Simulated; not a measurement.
# CuCrS2, r2SCAN0: a self-consistent calculation at fixed positions

Program: an electronic-structure code (development build), plane waves with its own PAW datasets. The cell is strained, with displaced atoms. It was generated, and needn't be a real material.

## Input

Lengths are in Å, energies in eV and positions fractional. Keys for the starting density, mixing and convergence are left out.

```yaml
crystal:
  lattice:
    - [3.479514, 0.073717, -0.02668]
    - [-1.675916, 3.052693, -0.018778]
    - [-0.090325, -2.126092, 6.240367]
  atoms:
    - { symbol: Cu, position: [0.166475, 0.252796, 0.438799], spin: 1.0 }
    - { symbol: Cr, position: [0.988297, 0.981078, 0.01777], spin: 3.0 }
    - { symbol: S, position: [0.2414, 0.531015, 0.811008], spin: 0.0 }
    - { symbol: S, position: [0.76094, 0.550704, 0.254264], spin: 0.0 }
kpoints:
  mp_grid: { grid: [6, 6, 3], shift: [0, 0, 0] }
magnetization:
  spin_polarized: true
scf:
  occupations: { method: fermi_dirac, width: 0.0659 }
hamiltonian:
  pseudopotentials: { kind: paw }
  xc: r2scan0
basis:
  ecutwfc: 500
```

## Result

- Free energy: -11824.4184 eV per cell, -2956.1046 eV per atom (its zero depends on the PAW datasets)
- Energy extrapolated to zero smearing: -11824.4184 eV per cell
- Valence electrons: 45
- k-points at the start of the run: 56
- Spin: collinear
- Total spin moment of the cell: about 3.0 μB

Electrons near each atom are the smooth valence density's integral over a sphere (radii in Å: Cu 1.40, Cr 1.40, S 1.32). The spheres may overlap, only waves up to 11 Å⁻¹ are summed, and the values aren't ionic charges. The spin moments are the program's own, from other spheres that don't overlap.

| Atom | Electrons | Spin moment, μB |
|---|---|---|
| Cu 1 | 18.79 | 0.00 |
| Cr 2 | 13.30 | 2.81 |
| S 3 | 5.50 | -0.11 |
| S 4 | 5.65 | -0.04 |

Long-wave Fourier components of the smooth valence density, as the integral over the cell of the density times exp(-iG·r), in electrons:

| h k l | d, Å | Re | Im |
|---|---|---|---|
| 0 0 1 | 6.217 | -2.30 | -8.35 |
| 0 0 2 | 3.109 | 15.1 | 10.4 |
| 0 1 -1 | 3.056 | 13.6 | 15.8 |
| 1 0 0 | 3.032 | 17.1 | -12.0 |
| 1 0 -1 | 2.949 | 2.11 | 15.1 |
| 1 -1 0 | 2.941 | 21.6 | 7.06 |
| 0 1 0 | 2.913 | 3.98 | -12.0 |
| 1 -1 1 | 2.834 | -4.39 | -13.0 |
| 0 1 -2 | 2.599 | 1.78 | -6.27 |
| 1 0 1 | 2.546 | 1.22 | 7.16 |
| 1 -1 -1 | 2.512 | -1.90 | 0.02 |
| 1 0 -2 | 2.405 | 3.11 | -10.9 |
| 0 1 1 | 2.355 | 2.70 | 12.3 |
| 1 -1 2 | 2.324 | 9.62 | 10.5 |

This state isn't known to be the ground state. A hybrid can settle in a wrong state on a partly filled d or f shell, so these values are doubtful.
